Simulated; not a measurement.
# Bi2Cr6V2, r2SCAN: a self-consistent calculation at fixed positions

Program: an electronic-structure code (development build), plane waves with its own PAW datasets. The cell is a known structure type with other elements put in, at an estimated volume. It was generated, and needn't be a real material.

## Input

Lengths are in Å, energies in eV and positions fractional. Keys for the starting density, mixing and convergence are left out.

```yaml
crystal:
  lattice:
    - [3.069947, 5.317303, 0.0]
    - [-3.069947, 5.317303, 0.0]
    - [0.0, 0.0, 5.119601]
  atoms:
    - { symbol: Bi, position: [0.3333, 0.3334, 0.25] }
    - { symbol: Bi, position: [0.6666, 0.6667, 0.75] }
    - { symbol: Cr, position: [0.169, 0.662, 0.75] }
    - { symbol: Cr, position: [0.338, 0.831, 0.25] }
    - { symbol: Cr, position: [0.169, 0.169, 0.75] }
    - { symbol: Cr, position: [0.831, 0.338, 0.25] }
    - { symbol: Cr, position: [0.662, 0.169, 0.75] }
    - { symbol: Cr, position: [0.831, 0.831, 0.25] }
    - { symbol: V, position: [0.0, 0.0, 0.0] }
    - { symbol: V, position: [0.0, 0.0, 0.5] }
kpoints:
  mp_grid: { grid: [4, 4, 4], shift: [0.0, 0.0, 0.5] }
magnetization:
  spin_polarized: false
scf:
  occupations: { method: fermi_dirac, width: 0.0179 }
  lower_state_search: "off"
hamiltonian:
  pseudopotentials: { kind: paw }
  xc: r2scan
basis:
  ecutwfc: 500
```

## Result

- Free energy: -50938.3892 eV per cell, -5093.8389 eV per atom (its zero depends on the PAW datasets)
- Energy extrapolated to zero smearing: -50938.3726 eV per cell
- Valence electrons: 140
- k-points at the start of the run: 14
- Spin: not polarised

Electrons near each atom are the smooth valence density's integral over a sphere (radii in Å: Bi 1.40, Cr 1.40, V 1.40). The spheres may overlap, only waves up to 11 Å⁻¹ are summed, and the values aren't ionic charges.

| Atom | Electrons |
|---|---|
| Bi 1 | 12.85 |
| Bi 2 | 12.85 |
| Cr 3 | 13.53 |
| Cr 4 | 13.53 |
| Cr 5 | 13.53 |
| Cr 6 | 13.53 |
| Cr 7 | 13.53 |
| Cr 8 | 13.53 |
| V 9 | 13.71 |
| V 10 | 13.71 |

Long-wave Fourier components of the smooth valence density, as its integral over the cell times exp(-iG·r), in electrons:

| h k l | d, Å | Re | Im |
|---|---|---|---|
| 0 1 0 | 5.317 | 21.4 | 0.00 |
| 1 0 0 | 5.317 | 21.4 | 0.00 |
| 1 1 0 | 5.317 | 21.4 | 0.00 |
| 0 1 1 | 3.688 | 2.36 | 0.01 |
| 0 1 -1 | 3.688 | -2.36 | -0.01 |
| 1 0 1 | 3.688 | 2.36 | -0.01 |
| 1 0 -1 | 3.688 | -2.36 | 0.01 |
| 1 1 1 | 3.688 | -2.36 | 0.00 |
| 1 1 -1 | 3.688 | 2.36 | 0.00 |
| 1 -1 0 | 3.070 | 14.4 | 0.01 |
| 1 2 0 | 3.070 | 14.4 | -0.01 |
| 2 1 0 | 3.070 | 14.4 | 0.01 |
| 0 2 0 | 2.659 | -17.3 | 0.00 |
| 2 0 0 | 2.659 | -17.3 | 0.00 |

This state isn't known to be the ground state.
